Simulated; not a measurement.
# HfCa2F6, r2SCAN: a self-consistent calculation at fixed positions

Program: an electronic-structure code (development build), plane waves with its own PAW datasets. The cell is a known structure type with other elements put in, then strained and with its atoms displaced. It was generated, and needn't be a real material.

## Input

Lengths are in Å, energies in eV and positions fractional. Keys for the starting density, mixing and convergence are left out.

```yaml
crystal:
  lattice:
    - [2.73003, 4.938709, 0.038666]
    - [-2.568791, 4.845617, 0.210241]
    - [-0.160197, 0.134177, 4.916611]
  atoms:
    - { symbol: Hf, position: [0.032565, 0.98595, 0.971619] }
    - { symbol: Ca, position: [0.345271, 0.322803, 0.470084] }
    - { symbol: Ca, position: [0.690407, 0.636095, 0.567453] }
    - { symbol: F, position: [0.956187, 0.374163, 0.259676] }
    - { symbol: F, position: [0.691173, 0.98504, 0.236975] }
    - { symbol: F, position: [0.295609, 0.681783, 0.259456] }
    - { symbol: F, position: [0.688726, 0.317728, 0.729348] }
    - { symbol: F, position: [0.295991, 0.012979, 0.712874] }
    - { symbol: F, position: [0.023361, 0.610956, 0.737543] }
kpoints:
  mp_grid: { grid: [4, 4, 4], shift: [0.5, 0.0, 0.0] }
magnetization:
  spin_polarized: false
scf:
  occupations: { method: fermi_dirac, width: 0.0843 }
  lower_state_search: "off"
hamiltonian:
  pseudopotentials: { kind: paw }
  xc: r2scan
basis:
  ecutwfc: 500
```

## Result

- Free energy: -24246.0682 eV per cell, -2694.0076 eV per atom (its zero depends on the PAW datasets)
- Energy extrapolated to zero smearing: -24245.9876 eV per cell
- Valence electrons: 88
- k-points at the start of the run: 32
- Spin: not polarised

Electrons near each atom are the smooth valence density's integral over a sphere (radii in Å: Hf 1.40, Ca 1.40, F 0.96). The spheres may overlap, only waves up to 11 Å⁻¹ are summed, and the values aren't ionic charges.

| Atom | Electrons |
|---|---|
| Hf 1 | 24.17 |
| Ca 2 | 8.87 |
| Ca 3 | 9.22 |
| F 4 | 6.75 |
| F 5 | 6.75 |
| F 6 | 6.83 |
| F 7 | 6.86 |
| F 8 | 6.84 |
| F 9 | 6.79 |

Long-wave Fourier components of the smooth valence density, as its integral over the cell times exp(-iG·r), in electrons:

| h k l | d, Å | Re | Im |
|---|---|---|---|
| 0 0 1 | 4.904 | 3.93 | 5.27 |
| 1 1 0 | 4.885 | 14.4 | -3.04 |
| 1 0 0 | 4.723 | 18.2 | -3.10 |
| 0 1 0 | 4.580 | 11.1 | 0.49 |
| 1 1 1 | 3.559 | 29.9 | 1.49 |
| 0 1 1 | 3.495 | 25.6 | 4.97 |
| 1 0 -1 | 3.459 | 23.7 | -5.80 |
| 1 1 -1 | 3.370 | 17.9 | -3.05 |
| 1 0 1 | 3.347 | 22.8 | 0.41 |
| 0 1 -1 | 3.217 | 23.9 | 1.59 |
| 2 1 0 | 2.819 | 11.9 | -7.97 |
| 1 2 0 | 2.728 | 15.1 | 0.33 |
| 1 -1 0 | 2.644 | 6.35 | -7.62 |
| 1 2 1 | 2.469 | 32.7 | 6.24 |

This state isn't known to be the ground state.
